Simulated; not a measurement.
# LaH2, PBE0 with spin-orbit coupling: a self-consistent calculation at fixed positions

Program: an electronic-structure code (development build), plane waves with its own PAW datasets. The cell is strained, with displaced atoms. It was generated, and needn't be a real material.

## Input

Lengths are in Å, energies in eV and positions fractional. Keys for the starting density, mixing and convergence are left out.

```yaml
crystal:
  lattice:
    - [0.005344, 2.871263, 2.875434]
    - [2.876703, 0.007098, 2.87368]
    - [2.880964, 2.87377, 0.002837]
  atoms:
    - { symbol: La, position: [0.990371, 0.98412, 0.003661] }
    - { symbol: H, position: [0.240369, 0.256237, 0.263764] }
    - { symbol: H, position: [0.763639, 0.776552, 0.743037] }
kpoints:
  mp_grid: { grid: [3, 3, 3], shift: [0, 0, 0] }
magnetization:
  noncollinear: true
  spin_orbit: true
scf:
  occupations: { method: fermi_dirac, width: 0.092 }
hamiltonian:
  pseudopotentials: { kind: paw_fr }
  xc: pbe0
basis:
  ecutwfc: 420
```

## Result

The hybrid ran on the mesh above. Its free energy and density were then corrected to a 5×5×5 mesh, by adding the change that a PBE run showed between the two meshes.

- Free energy: -6285.7806 eV per cell, -2095.2602 eV per atom (its zero depends on the PAW datasets)
- Valence electrons: 13
- k-points at the start of the run: 14
- Spin: spinor wavefunctions, with every site's spin moment under 0.01 μB

Electrons near each atom are the smooth valence density's integral over a sphere (radii in Å: La 1.40, H 0.66). The spheres may overlap, only waves up to 11 Å⁻¹ are summed, and the values aren't ionic charges.

| Atom | Electrons |
|---|---|
| La 1 | 8.09 |
| H 2 | 0.66 |
| H 3 | 0.66 |

Long-wave Fourier components of the smooth valence density, as its integral over the cell times exp(-iG·r), in electrons:

| h k l | d, Å | Re | Im |
|---|---|---|---|
| 1 1 1 | 3.323 | 4.42 | 0.63 |
| 0 0 1 | 3.319 | 4.47 | -0.10 |
| 1 0 0 | 3.315 | 4.69 | 0.27 |
| 0 1 0 | 3.312 | 4.66 | 0.43 |
| 0 1 1 | 2.876 | 2.22 | 0.47 |
| 1 1 0 | 2.873 | 2.20 | 0.79 |
| 1 0 1 | 2.869 | 2.20 | 0.19 |
| 1 1 2 | 2.035 | 2.47 | 0.01 |
| 1 2 1 | 2.033 | 2.48 | 0.13 |
| 1 0 -1 | 2.032 | 2.54 | 0.14 |
| 2 1 1 | 2.032 | 2.51 | 0.16 |
| 0 1 -1 | 2.029 | 2.52 | 0.11 |
| 1 -1 0 | 2.028 | 2.46 | 0.03 |
| 1 2 2 | 1.736 | 0.73 | 0.13 |

This state isn't known to be the ground state.
